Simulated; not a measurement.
# H6Ba3Ga6, PBE: a self-consistent calculation at fixed positions

Program: an electronic-structure code (development build), plane waves with its own PAW datasets. The cell is a slab in vacuum. It was generated, and needn't be a real material.

## Input

Lengths are in Å, energies in eV and positions fractional. Keys for the starting density, mixing and convergence are left out.

```yaml
crystal:
  lattice:
    - [4.525456, 0.0, 0.0]
    - [0.048743, -4.884281, 0.0]
    - [0.0, 0.0, 20.347452]
  atoms:
    - { symbol: H, position: [0.726354, 0.167109, 0.164295] }
    - { symbol: H, position: [0.221689, 0.125578, 0.350804] }
    - { symbol: H, position: [0.775529, 0.163648, 0.556109] }
    - { symbol: H, position: [0.735083, 0.859784, 0.029585] }
    - { symbol: H, position: [0.257947, 0.895726, 0.227107] }
    - { symbol: H, position: [0.783892, 0.901999, 0.41872] }
    - { symbol: Ba, position: [0.288285, 0.008776, 0.098948] }
    - { symbol: Ba, position: [0.750219, 0.022696, 0.296632] }
    - { symbol: Ba, position: [0.24094, 0.041121, 0.488283] }
    - { symbol: Ga, position: [0.760746, 0.520766, 0.173437] }
    - { symbol: Ga, position: [0.264349, 0.495355, 0.366342] }
    - { symbol: Ga, position: [0.731842, 0.492392, 0.549923] }
    - { symbol: Ga, position: [0.728305, 0.536466, 0.030648] }
    - { symbol: Ga, position: [0.269694, 0.535427, 0.220302] }
    - { symbol: Ga, position: [0.765116, 0.556066, 0.419713] }
kpoints:
  mp_grid: { grid: [4, 4, 1], shift: [0.0, 0.0, 0.0] }
magnetization:
  spin_polarized: false
scf:
  occupations: { method: fermi_dirac }
  lower_state_search: "off"
hamiltonian:
  pseudopotentials: { kind: paw }
  xc: pbe
basis:
  ecutwfc: 420
```

## Result

- Free energy: -40644.9006 eV per cell, -2709.6600 eV per atom (its zero depends on the PAW datasets)
- Energy extrapolated to zero smearing: -40644.8204 eV per cell
- Valence electrons: 114
- k-points at the start of the run: 10
- Spin: not polarised

Electrons near each atom are the smooth valence density's integral over a sphere (radii in Å: H 0.66, Ba 1.40, Ga 1.40). The spheres may overlap, only waves up to 11 Å⁻¹ are summed, and the values aren't ionic charges.

| Atom | Electrons |
|---|---|
| H 1 | 0.66 |
| H 2 | 0.65 |
| H 3 | 0.68 |
| H 4 | 0.70 |
| H 5 | 0.66 |
| H 6 | 0.67 |
| Ba 7 | 7.36 |
| Ba 8 | 7.38 |
| Ba 9 | 7.36 |
| Ga 10 | 12.15 |
| Ga 11 | 12.05 |
| Ga 12 | 11.94 |
| Ga 13 | 11.90 |
| Ga 14 | 12.12 |
| Ga 15 | 12.19 |

Long-wave Fourier components of the smooth valence density, as its integral over the cell times exp(-iG·r), in electrons:

| h k l | d, Å | Re | Im |
|---|---|---|---|
| 0 0 1 | 20.348 | -16.5 | -57.0 |
| 0 0 2 | 10.174 | 12.9 | -6.38 |
| 0 0 3 | 6.782 | -10.2 | -8.41 |
| 0 0 4 | 5.087 | 3.53 | -0.57 |
| 0 1 0 | 4.884 | -43.2 | 6.12 |
| 0 1 1 | 4.749 | 10.8 | 23.7 |
| 0 1 -1 | 4.749 | 1.38 | -17.1 |
| 1 0 0 | 4.525 | -4.15 | 17.8 |
| 1 0 1 | 4.417 | -6.14 | 2.27 |
| 1 0 -1 | 4.417 | 1.24 | -0.83 |
| 0 1 2 | 4.403 | -4.32 | 2.48 |
| 0 1 -2 | 4.403 | -3.66 | -1.96 |
| 1 0 2 | 4.135 | 9.97 | 22.4 |
| 1 0 -2 | 4.135 | -11.6 | 17.0 |

This state isn't known to be the ground state.
